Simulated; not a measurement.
# SnNbRh, a composed functional: a self-consistent calculation at fixed positions

Program: an electronic-structure code (development build), plane waves with its own PAW datasets. The cell is strained, with displaced atoms. It was generated, and needn't be a real material.

## Input

Lengths are in Å, energies in eV and positions fractional. Keys for the starting density, mixing and convergence are left out.

```yaml
crystal:
  lattice:
    - [0.013391, 3.001788, 2.995951]
    - [2.996076, 0.104107, 2.905235]
    - [3.183433, 3.098429, -0.08325]
  atoms:
    - { symbol: Sn, position: [0.212667, 0.225507, 0.28902] }
    - { symbol: Nb, position: [0.99955, 0.99793, 0.022593] }
    - { symbol: Rh, position: [0.519648, 0.480939, 0.525862] }
kpoints:
  mp_grid: { grid: [3, 3, 3], shift: [0, 0, 0] }
magnetization:
  spin_polarized: false
scf:
  occupations: { method: cold, width: 0.256 }
hamiltonian:
  pseudopotentials: { kind: paw }
  xc: { exchange: pbe, correlation: pbe, exx: { coeff: 0.115 } }
basis:
  ecutwfc: 420
```

## Result

The hybrid ran on the mesh above. Its free energy and density were then corrected to a 5×5×5 mesh, by adding the change that a PBE run showed between the two meshes.

- Free energy: -16980.4903 eV per cell, -5660.1634 eV per atom (its zero depends on the PAW datasets)
- Valence electrons: 44
- k-points at the start of the run: 14
- Spin: not polarised

Electrons near each atom are the smooth valence density's integral over a sphere (radii in Å: Sn 1.40, Nb 1.40, Rh 1.40). The spheres may overlap, only waves up to 11 Å⁻¹ are summed, and the values aren't ionic charges.

| Atom | Electrons |
|---|---|
| Sn 1 | 13.05 |
| Nb 2 | 11.39 |
| Rh 3 | 16.49 |

Long-wave Fourier components of the smooth valence density, as the integral over the cell of the density times exp(-iG·r), in electrons:

| h k l | d, Å | Re | Im |
|---|---|---|---|
| 0 0 1 | 3.629 | -6.45 | -8.33 |
| 1 1 1 | 3.501 | -5.44 | 10.1 |
| 1 0 0 | 3.481 | -1.95 | -7.39 |
| 0 1 0 | 3.345 | -2.71 | -10.1 |
| 0 1 1 | 3.074 | 9.45 | -0.59 |
| 1 0 1 | 2.993 | 8.71 | -3.89 |
| 1 1 0 | 2.989 | 9.83 | -3.05 |
| 1 1 2 | 2.219 | 17.5 | -4.26 |
| 1 0 -1 | 2.207 | 17.3 | 3.65 |
| 2 1 1 | 2.120 | 16.3 | -0.51 |
| 0 1 -1 | 2.109 | 16.1 | 4.77 |
| 1 2 1 | 2.084 | 16.3 | 0.81 |
| 1 -1 0 | 2.077 | 16.3 | -1.28 |
| 0 1 2 | 1.910 | -1.15 | 4.90 |

This state isn't known to be the ground state.
